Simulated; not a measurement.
# I6HfRb2, a composed functional: a self-consistent calculation at fixed positions

Program: an electronic-structure code (development build), plane waves with its own PAW datasets. The cell is a known structure type with other elements put in, then strained and with its atoms displaced. It was generated, and needn't be a real material.

## Input

Lengths are in Å, energies in eV and positions fractional. Keys for the starting density, mixing and convergence are left out.

```yaml
crystal:
  lattice:
    - [-0.03509, 5.7499, 5.505031]
    - [6.125906, -0.188962, 5.658903]
    - [5.877465, 5.65533, 0.059479]
  atoms:
    - { symbol: I, position: [0.751825, 0.260295, 0.243593] }
    - { symbol: I, position: [0.232867, 0.746266, 0.259492] }
    - { symbol: I, position: [0.234677, 0.729204, 0.772981] }
    - { symbol: I, position: [0.743687, 0.226085, 0.766191] }
    - { symbol: I, position: [0.248935, 0.252345, 0.758309] }
    - { symbol: I, position: [0.748804, 0.762457, 0.226689] }
    - { symbol: Hf, position: [0.009975, 0.999689, 0.979335] }
    - { symbol: Rb, position: [0.253059, 0.252211, 0.25324] }
    - { symbol: Rb, position: [0.746539, 0.743373, 0.74107] }
kpoints:
  mp_grid: { grid: [3, 3, 3], shift: [0.0, 0.5, 0.5] }
magnetization:
  spin_polarized: false
scf:
  occupations: { method: fermi_dirac, width: 0.0231 }
  lower_state_search: "off"
hamiltonian:
  pseudopotentials: { kind: paw }
  xc: { exchange: r2scan, correlation: pbe }
basis:
  ecutwfc: 500
```

## Result

- Free energy: -67464.3587 eV per cell, -7496.0399 eV per atom (its zero depends on the PAW datasets)
- Energy extrapolated to zero smearing: -67464.3587 eV per cell
- Valence electrons: 146
- k-points at the start of the run: 14
- Spin: not polarised

Electrons near each atom are the smooth valence density's integral over a sphere (radii in Å: I 1.40, Hf 1.40, Rb 1.40). The spheres may overlap, only waves up to 11 Å⁻¹ are summed, and the values aren't ionic charges.

| Atom | Electrons |
|---|---|
| I 1 | 15.11 |
| I 2 | 15.14 |
| I 3 | 15.14 |
| I 4 | 15.16 |
| I 5 | 15.17 |
| I 6 | 15.17 |
| Hf 7 | 23.69 |
| Rb 8 | 7.44 |
| Rb 9 | 7.44 |

Long-wave Fourier components of the smooth valence density, as its integral over the cell times exp(-iG·r), in electrons:

| h k l | d, Å | Re | Im |
|---|---|---|---|
| 0 1 0 | 6.896 | 23.0 | 0.08 |
| 1 0 0 | 6.653 | 25.7 | -1.23 |
| 1 1 1 | 6.613 | 20.5 | 1.52 |
| 0 0 1 | 6.526 | 28.9 | 2.79 |
| 0 1 1 | 6.011 | 38.0 | 3.33 |
| 1 0 1 | 5.792 | 37.8 | 2.76 |
| 1 1 0 | 5.549 | 36.9 | 6.29 |
| 1 -1 0 | 4.273 | 6.32 | -0.01 |
| 1 2 1 | 4.153 | 6.00 | 5.74 |
| 1 1 2 | 4.075 | 5.31 | 6.69 |
| 0 1 -1 | 4.038 | 6.26 | -2.39 |
| 1 0 -1 | 4.005 | 6.03 | -1.56 |
| 2 1 1 | 3.976 | 6.18 | -2.04 |
| 0 2 1 | 3.678 | 24.2 | 2.94 |

This state isn't known to be the ground state.
